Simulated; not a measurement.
# K2SiF6, a composed functional: a self-consistent calculation at fixed positions

Program: an electronic-structure code (development build), plane waves with its own PAW datasets. The cell matches entry 9011291 of the Crystallography Open Database, at 0.990 times its volume per atom.

## Input

Lengths are in Å, energies in eV and positions fractional. Keys for the starting density, mixing and convergence are left out.

```yaml
crystal:
  lattice:
    - [0.0, 4.05739, 4.05739]
    - [4.05739, 0.0, 4.05739]
    - [4.05739, 4.05739, 0.0]
  atoms:
    - { symbol: K, position: [0.25, 0.25, 0.25] }
    - { symbol: K, position: [0.75, 0.75, 0.75] }
    - { symbol: Si, position: [0.0, 0.0, 0.0] }
    - { symbol: F, position: [0.7934, 0.2066, 0.2066] }
    - { symbol: F, position: [0.2066, 0.7934, 0.2066] }
    - { symbol: F, position: [0.2066, 0.7934, 0.7934] }
    - { symbol: F, position: [0.7934, 0.2066, 0.7934] }
    - { symbol: F, position: [0.2066, 0.2066, 0.7934] }
    - { symbol: F, position: [0.7934, 0.7934, 0.2066] }
kpoints:
  mp_grid: { grid: [2, 2, 2], shift: [0, 0, 0] }
magnetization:
  spin_polarized: false
scf:
  occupations: { method: fermi_dirac }
hamiltonian:
  pseudopotentials: { kind: paw }
  xc:
    exchange: hjs_pbesol
    correlation: pbesol
    exx: { coeff: 0.304, omega: 0.177 }
basis:
  ecutwfc: 420
```

## Result

The hybrid ran on the mesh above. Its free energy and density were then corrected to a 4×4×4 mesh, by adding the change that a PBEsol run showed between the two meshes.

- Free energy: -8508.7333 eV per cell, -945.4148 eV per atom (its zero depends on the PAW datasets)
- Valence electrons: 64
- k-points at the start of the run: 3
- Spin: not polarised

Electrons near each atom are the smooth valence density's integral over a sphere (radii in Å: K 1.40, Si 1.40, F 0.96). The spheres may overlap, only waves up to 11 Å⁻¹ are summed, and the values aren't ionic charges.

| Atom | Electrons |
|---|---|
| K 1 | 7.81 |
| K 2 | 7.81 |
| Si 3 | 8.48 |
| F 4 | 6.84 |
| F 5 | 6.84 |
| F 6 | 6.84 |
| F 7 | 6.84 |
| F 8 | 6.84 |
| F 9 | 6.84 |

Long-wave Fourier components of the smooth valence density, as its integral over the cell times exp(-iG·r), in electrons:

| h k l | d, Å | Re | Im |
|---|---|---|---|
| 0 0 1 | 4.685 | 12.4 | 0.00 |
| 0 1 0 | 4.685 | 12.4 | 0.00 |
| 1 0 0 | 4.685 | 12.4 | 0.00 |
| 1 1 1 | 4.685 | 12.4 | 0.00 |
| 0 1 1 | 4.057 | 3.35 | 0.00 |
| 1 0 1 | 4.057 | 3.35 | 0.00 |
| 1 1 0 | 4.057 | 3.35 | 0.00 |
| 1 2 1 | 2.869 | 2.78 | 0.00 |
| 2 1 1 | 2.869 | 2.78 | 0.00 |
| 0 1 -1 | 2.869 | 2.78 | 0.00 |
| 1 0 -1 | 2.869 | 2.78 | 0.00 |
| 1 1 2 | 2.869 | 2.78 | 0.00 |
| 1 -1 0 | 2.869 | 2.78 | 0.00 |
| 0 1 2 | 2.447 | -1.48 | 0.00 |

This state isn't known to be the ground state.
